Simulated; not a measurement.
# Ag3Bi3Se6, r2SCAN: a self-consistent calculation at fixed positions

Program: an electronic-structure code (development build), plane waves with its own PAW datasets. The cell is a known structure type with other elements put in, at an estimated volume, with no exact symmetry. It was generated, and needn't be a real material.

## Input

Lengths are in Å, energies in eV and positions fractional. Keys for the starting density, mixing and convergence are left out.

```yaml
crystal:
  lattice:
    - [1.95711872, 3.52607943, 0.04271786]
    - [-2.14805008, 3.63631451, -0.06270483]
    - [0.4936986, -0.05403835, 20.45581468]
  atoms:
    - { symbol: Ag, position: [0.96016, 0.987629, 0.99922] }
    - { symbol: Ag, position: [0.345057, 0.299063, 0.667433] }
    - { symbol: Ag, position: [0.750419, 0.634566, 0.332163] }
    - { symbol: Bi, position: [0.03181, 0.008577, 0.501159] }
    - { symbol: Bi, position: [0.335121, 0.357763, 0.169178] }
    - { symbol: Bi, position: [0.656282, 0.664772, 0.83861] }
    - { symbol: Se, position: [0.980179, 0.004158, 0.257659] }
    - { symbol: Se, position: [0.976404, 0.016078, 0.749598] }
    - { symbol: Se, position: [0.350197, 0.30428, 0.920235] }
    - { symbol: Se, position: [0.677343, 0.637682, 0.071138] }
    - { symbol: Se, position: [0.312254, 0.342771, 0.402322] }
    - { symbol: Se, position: [0.617882, 0.686646, 0.595758] }
kpoints:
  mp_grid: { grid: [5, 5, 1], shift: [0.5, 0.5, 0.0] }
magnetization:
  spin_polarized: false
scf:
  occupations: { method: gaussian, width: 0.0136 }
  lower_state_search: "off"
hamiltonian:
  pseudopotentials: { kind: paw }
  xc: r2scan
basis:
  ecutwfc: 500
```

## Result

- Free energy: -92916.8035 eV per cell, -7743.0670 eV per atom (its zero depends on the PAW datasets)
- Energy extrapolated to zero smearing: -92916.8035 eV per cell
- Valence electrons: 198
- k-points at the start of the run: 13
- Spin: not polarised

Electrons near each atom are the smooth valence density's integral over a sphere (radii in Å: Ag 1.40, Bi 1.40, Se 1.40). The spheres may overlap, only waves up to 11 Å⁻¹ are summed, and the values aren't ionic charges.

| Atom | Electrons |
|---|---|
| Ag 1 | 17.95 |
| Ag 2 | 17.93 |
| Ag 3 | 18.05 |
| Bi 4 | 12.58 |
| Bi 5 | 12.60 |
| Bi 6 | 12.63 |
| Se 7 | 15.01 |
| Se 8 | 14.97 |
| Se 9 | 15.04 |
| Se 10 | 14.96 |
| Se 11 | 15.00 |
| Se 12 | 14.97 |

Long-wave Fourier components of the smooth valence density, as the integral over the cell of the density times exp(-iG·r), in electrons:

| h k l | d, Å | Re | Im |
|---|---|---|---|
| 0 0 1 | 20.436 | 1.79 | 0.44 |
| 0 0 2 | 10.218 | -2.02 | 3.09 |
| 0 0 3 | 6.812 | 27.6 | 2.80 |
| 0 0 4 | 5.109 | -2.30 | -2.89 |
| 0 0 5 | 4.087 | 2.48 | -1.88 |
| 0 1 0 | 3.640 | 0.07 | -4.29 |
| 0 1 -1 | 3.612 | -1.71 | -7.12 |
| 1 1 0 | 3.577 | -2.63 | 3.62 |
| 0 1 1 | 3.556 | 10.5 | 9.26 |
| 1 1 -1 | 3.526 | 8.29 | 3.86 |
| 1 1 1 | 3.522 | 8.24 | 7.29 |
| 0 1 -2 | 3.480 | -2.70 | 5.75 |
| 1 0 0 | 3.476 | 2.96 | 5.14 |
| 1 0 1 | 3.450 | 10.1 | -2.71 |

This state isn't known to be the ground state.
